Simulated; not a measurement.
# Si4Zr2, r2SCAN: a self-consistent calculation at fixed positions

Program: an electronic-structure code (development build), plane waves with its own PAW datasets. The cell is strained, with displaced atoms. It was generated, and needn't be a real material.

## Input

Lengths are in Å, energies in eV and positions fractional. Keys for the starting density, mixing and convergence are left out.

```yaml
crystal:
  lattice:
    - [3.485407, 0.01158, -0.032691]
    - [1.71973, -7.202236, 0.122448]
    - [0.032252, 0.069021, -3.641631]
  atoms:
    - { symbol: Si, position: [0.744806, 0.518439, 0.730472] }
    - { symbol: Si, position: [0.23144, 0.489213, 0.237234] }
    - { symbol: Zr, position: [0.083512, 0.785216, 0.753155] }
    - { symbol: Zr, position: [0.894639, 0.230829, 0.272364] }
    - { symbol: Si, position: [0.398508, 0.157063, 0.796764] }
    - { symbol: Si, position: [0.667959, 0.89807, 0.254239] }
kpoints:
  mp_grid: { grid: [5, 3, 5], shift: [0.0, 0.0, 0.0] }
magnetization:
  spin_polarized: false
scf:
  occupations: { method: tetrahedron }
  lower_state_search: "off"
hamiltonian:
  pseudopotentials: { kind: paw }
  xc: r2scan
basis:
  ecutwfc: 500
```

## Result

- Free energy: -10947.2994 eV per cell, -1824.5499 eV per atom (its zero depends on the PAW datasets)
- Valence electrons: 40
- k-points at the start of the run: 38
- Spin: not polarised

Electrons near each atom are the smooth valence density's integral over a sphere (radii in Å: Si 1.40, Zr 1.40). The spheres may overlap, only waves up to 11 Å⁻¹ are summed, and the values aren't ionic charges.

| Atom | Electrons |
|---|---|
| Si 1 | 3.79 |
| Si 2 | 3.79 |
| Zr 3 | 10.56 |
| Zr 4 | 10.66 |
| Si 5 | 3.69 |
| Si 6 | 3.78 |

Long-wave Fourier components of the smooth valence density, as its integral over the cell times exp(-iG·r), in electrons:

| h k l | d, Å | Re | Im |
|---|---|---|---|
| 0 1 0 | 7.204 | 1.48 | -0.78 |
| 0 0 1 | 3.639 | -0.51 | -0.04 |
| 0 2 0 | 3.602 | -10.6 | 1.27 |
| 1 0 0 | 3.392 | 9.62 | 1.30 |
| 1 1 0 | 3.383 | 6.27 | 1.26 |
| 0 1 -1 | 3.299 | 11.6 | 0.38 |
| 0 1 1 | 3.200 | -10.9 | 0.96 |
| 1 -1 0 | 2.829 | -4.22 | -0.49 |
| 1 2 0 | 2.813 | -7.29 | 0.90 |
| 0 2 -1 | 2.610 | 2.19 | 0.15 |
| 1 0 1 | 2.515 | 4.34 | -0.55 |
| 0 2 1 | 2.513 | -1.34 | -0.09 |
| 1 1 1 | 2.488 | -6.07 | 0.64 |
| 1 1 -1 | 2.467 | 4.95 | 0.70 |

This state isn't known to be the ground state.
